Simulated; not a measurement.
# Na4I4, r2SCAN: a self-consistent calculation at fixed positions

Program: an electronic-structure code (development build), plane waves with its own PAW datasets. The cell is a known structure type with other elements put in, at an estimated volume, with no exact symmetry. It was generated, and needn't be a real material.

## Input

Lengths are in Å, energies in eV and positions fractional. Keys for the starting density, mixing and convergence are left out.

```yaml
crystal:
  lattice:
    - [4.4492529, 0.00391989, 0.00042372]
    - [0.00668201, 7.58866901, 7.659e-05]
    - [-0.00159939, -2.60126277, 7.25161847]
  atoms:
    - { symbol: Na, position: [0.037208, 0.765599, 0.250235] }
    - { symbol: Na, position: [0.526676, 0.78097, 0.754327] }
    - { symbol: Na, position: [0.013676, 0.235377, 0.748413] }
    - { symbol: Na, position: [0.525567, 0.24572, 0.255518] }
    - { symbol: I, position: [0.535847, 0.492295, 0.989053] }
    - { symbol: I, position: [0.028468, 0.493765, 0.490132] }
    - { symbol: I, position: [0.01705, 0.999908, 0.02123] }
    - { symbol: I, position: [0.535336, 0.011806, 0.513421] }
kpoints:
  mp_grid: { grid: [4, 3, 3], shift: [0.0, 0.5, 0.5] }
magnetization:
  spin_polarized: false
scf:
  occupations: { method: fermi_dirac }
  lower_state_search: "off"
hamiltonian:
  pseudopotentials: { kind: paw }
  xc: r2scan
basis:
  ecutwfc: 500
```

## Result

- Free energy: -36078.0768 eV per cell, -4509.7596 eV per atom (its zero depends on the PAW datasets)
- Energy extrapolated to zero smearing: -36078.0768 eV per cell
- Valence electrons: 104
- k-points at the start of the run: 19
- Spin: not polarised

Electrons near each atom are the smooth valence density's integral over a sphere (radii in Å: Na 1.40, I 1.40). The spheres may overlap, only waves up to 11 Å⁻¹ are summed, and the values aren't ionic charges.

| Atom | Electrons |
|---|---|
| Na 1 | 8.23 |
| Na 2 | 8.22 |
| Na 3 | 8.25 |
| Na 4 | 8.25 |
| I 5 | 15.17 |
| I 6 | 15.17 |
| I 7 | 15.20 |
| I 8 | 15.20 |

Long-wave Fourier components of the smooth valence density, as its integral over the cell times exp(-iG·r), in electrons:

| h k l | d, Å | Re | Im |
|---|---|---|---|
| 0 0 1 | 7.252 | -0.24 | -0.65 |
| 0 1 0 | 7.143 | 3.28 | -2.65 |
| 0 1 -1 | 6.253 | -0.20 | 1.07 |
| 1 0 0 | 4.449 | 0.34 | 2.18 |
| 0 1 1 | 4.400 | 0.18 | 1.86 |
| 1 0 1 | 3.793 | -1.80 | -3.06 |
| 1 0 -1 | 3.792 | 1.84 | 4.87 |
| 0 1 -2 | 3.791 | -3.29 | 6.53 |
| 1 1 0 | 3.780 | 1.19 | 1.82 |
| 1 -1 0 | 3.774 | -1.34 | -0.10 |
| 0 2 -1 | 3.744 | 0.46 | 2.11 |
| 1 1 -1 | 3.627 | 18.6 | -1.99 |
| 0 0 2 | 3.626 | 17.8 | -1.26 |
| 1 -1 1 | 3.623 | 17.9 | -6.02 |

This state isn't known to be the ground state.
